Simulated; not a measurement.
# Te6Mo6F, a composed functional: a self-consistent calculation at fixed positions

Program: an electronic-structure code (development build), plane waves with its own PAW datasets. The cell is a known structure type with other elements put in, at an estimated volume. It was generated, and needn't be a real material.

## Input

Lengths are in Å, energies in eV and positions fractional. Keys for the starting density, mixing and convergence are left out.

```yaml
crystal:
  lattice:
    - [0.0, 4.49371, 0.0]
    - [8.55128, -2.246855, 0.0]
    - [4.303523, 0.0, -7.844282]
  atoms:
    - { symbol: Te, position: [0.88622, 0.77244, 0.64195] }
    - { symbol: Te, position: [0.11378, 0.22756, 0.35805] }
    - { symbol: Mo, position: [0.71559, 0.43118, 0.6898] }
    - { symbol: Mo, position: [0.28441, 0.56882, 0.3102] }
    - { symbol: F, position: [0.0, 0.0, 0.0] }
    - { symbol: Mo, position: [0.84841, 0.69682, 0.37681] }
    - { symbol: Mo, position: [0.15159, 0.30318, 0.62319] }
    - { symbol: Te, position: [0.81636, 0.63272, 0.09872] }
    - { symbol: Te, position: [0.18364, 0.36728, 0.90128] }
    - { symbol: Te, position: [0.53957, 0.07914, 0.74738] }
    - { symbol: Te, position: [0.46043, 0.92086, 0.25262] }
    - { symbol: Mo, position: [0.68426, 0.36852, 0.4315] }
    - { symbol: Mo, position: [0.31574, 0.63148, 0.5685] }
kpoints:
  mp_grid: { grid: [4, 3, 3], shift: [0.5, 0.0, 0.5] }
magnetization:
  spin_polarized: false
scf:
  occupations: { method: fermi_dirac, width: 0.139 }
  lower_state_search: "off"
hamiltonian:
  pseudopotentials: { kind: paw }
  xc: { exchange: r2scan, correlation: pbesol }
basis:
  ecutwfc: 500
```

## Result

- Free energy: -72687.0116 eV per cell, -5591.3086 eV per atom (its zero depends on the PAW datasets)
- Energy extrapolated to zero smearing: -72686.7877 eV per cell
- Valence electrons: 187
- k-points at the start of the run: 18
- Spin: not polarised

Electrons near each atom are the smooth valence density's integral over a sphere (radii in Å: Te 1.40, Mo 1.40, F 0.96). The spheres may overlap, only waves up to 11 Å⁻¹ are summed, and the values aren't ionic charges.

| Atom | Electrons |
|---|---|
| Te 1 | 14.27 |
| Te 2 | 14.27 |
| Mo 3 | 13.00 |
| Mo 4 | 13.00 |
| F 5 | 6.65 |
| Mo 6 | 12.99 |
| Mo 7 | 12.99 |
| Te 8 | 14.19 |
| Te 9 | 14.19 |
| Te 10 | 14.20 |
| Te 11 | 14.20 |
| Mo 12 | 13.05 |
| Mo 13 | 13.05 |

Long-wave Fourier components of the smooth valence density, as its integral over the cell times exp(-iG·r), in electrons:

| h k l | d, Å | Re | Im |
|---|---|---|---|
| 0 0 1 | 7.844 | -38.8 | 0.00 |
| 0 1 1 | 7.520 | 40.6 | 0.00 |
| 0 1 0 | 7.497 | -31.3 | 0.00 |
| 0 1 2 | 4.468 | 9.27 | 0.00 |
| 0 1 -1 | 4.454 | -3.19 | 0.00 |
| 1 0 0 | 4.305 | 10.1 | 0.00 |
| 1 -1 0 | 4.305 | 10.1 | 0.00 |
| 0 2 1 | 4.276 | 12.7 | 0.00 |
| 1 0 1 | 4.015 | -0.49 | 0.00 |
| 1 -1 -1 | 4.015 | -0.49 | 0.00 |
| 0 0 2 | 3.922 | -14.7 | 0.00 |
| 0 2 2 | 3.760 | -20.3 | 0.00 |
| 0 2 0 | 3.749 | -8.97 | 0.00 |
| 1 0 -1 | 3.571 | 7.84 | 0.00 |

This state isn't known to be the ground state.
